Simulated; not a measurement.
# ZrTe4Ag2Rb2, r2SCAN: a self-consistent calculation at fixed positions

Program: an electronic-structure code (development build), plane waves with its own PAW datasets. The cell is a known structure type with other elements put in, at an estimated volume. It was generated, and needn't be a real material.

## Input

Lengths are in Å, energies in eV and positions fractional. Keys for the starting density, mixing and convergence are left out.

```yaml
crystal:
  lattice:
    - [6.541578, 0.0, 0.0]
    - [3.270789, -7.621119, 0.0]
    - [0.0, 0.0, -6.551629]
  atoms:
    - { symbol: Zr, position: [0.0, 0.0, 0.0] }
    - { symbol: Te, position: [0.13618, 0.21242, 0.24098] }
    - { symbol: Te, position: [0.86382, 0.78758, 0.24098] }
    - { symbol: Te, position: [0.3486, 0.78758, 0.75902] }
    - { symbol: Te, position: [0.6514, 0.21242, 0.75902] }
    - { symbol: Ag, position: [0.0, 0.0, 0.5] }
    - { symbol: Ag, position: [0.5, 0.0, 0.0] }
    - { symbol: Rb, position: [0.5, 0.5, 0.2603] }
    - { symbol: Rb, position: [0.0, 0.5, 0.7397] }
kpoints:
  mp_grid: { grid: [3, 3, 3], shift: [0.0, 0.5, 0.5] }
magnetization:
  spin_polarized: false
scf:
  occupations: { method: fermi_dirac, width: 0.0774 }
  lower_state_search: "off"
hamiltonian:
  pseudopotentials: { kind: paw }
  xc: r2scan
basis:
  ecutwfc: 500
```

## Result

- Free energy: -53946.4956 eV per cell, -5994.0551 eV per atom (its zero depends on the PAW datasets)
- Energy extrapolated to zero smearing: -53946.4956 eV per cell
- Valence electrons: 132
- k-points at the start of the run: 8
- Spin: not polarised

Electrons near each atom are the smooth valence density's integral over a sphere (radii in Å: Zr 1.40, Te 1.40, Ag 1.40, Rb 1.40). The spheres may overlap, only waves up to 11 Å⁻¹ are summed, and the values aren't ionic charges.

| Atom | Electrons |
|---|---|
| Zr 1 | 9.99 |
| Te 2 | 14.20 |
| Te 3 | 14.20 |
| Te 4 | 14.20 |
| Te 5 | 14.20 |
| Ag 6 | 18.05 |
| Ag 7 | 18.06 |
| Rb 8 | 7.44 |
| Rb 9 | 7.44 |

Long-wave Fourier components of the smooth valence density, as its integral over the cell times exp(-iG·r), in electrons:

| h k l | d, Å | Re | Im |
|---|---|---|---|
| 0 1 0 | 7.621 | 44.2 | 0.00 |
| 0 0 1 | 6.552 | 12.3 | 0.00 |
| 1 0 0 | 6.011 | 11.7 | 0.00 |
| 1 1 0 | 6.011 | 11.7 | 0.00 |
| 0 1 1 | 4.968 | 10.2 | 0.00 |
| 0 1 -1 | 4.968 | 10.2 | 0.00 |
| 1 0 1 | 4.429 | -22.6 | -18.5 |
| 1 0 -1 | 4.429 | -22.6 | 18.5 |
| 1 1 1 | 4.429 | -22.6 | 18.5 |
| 1 1 -1 | 4.429 | -22.6 | -18.5 |
| 1 2 0 | 4.013 | 6.60 | 0.00 |
| 1 -1 0 | 4.013 | 6.60 | 0.00 |
| 0 2 0 | 3.811 | 6.95 | 0.00 |
| 1 2 1 | 3.422 | -20.9 | 47.6 |

This state isn't known to be the ground state.
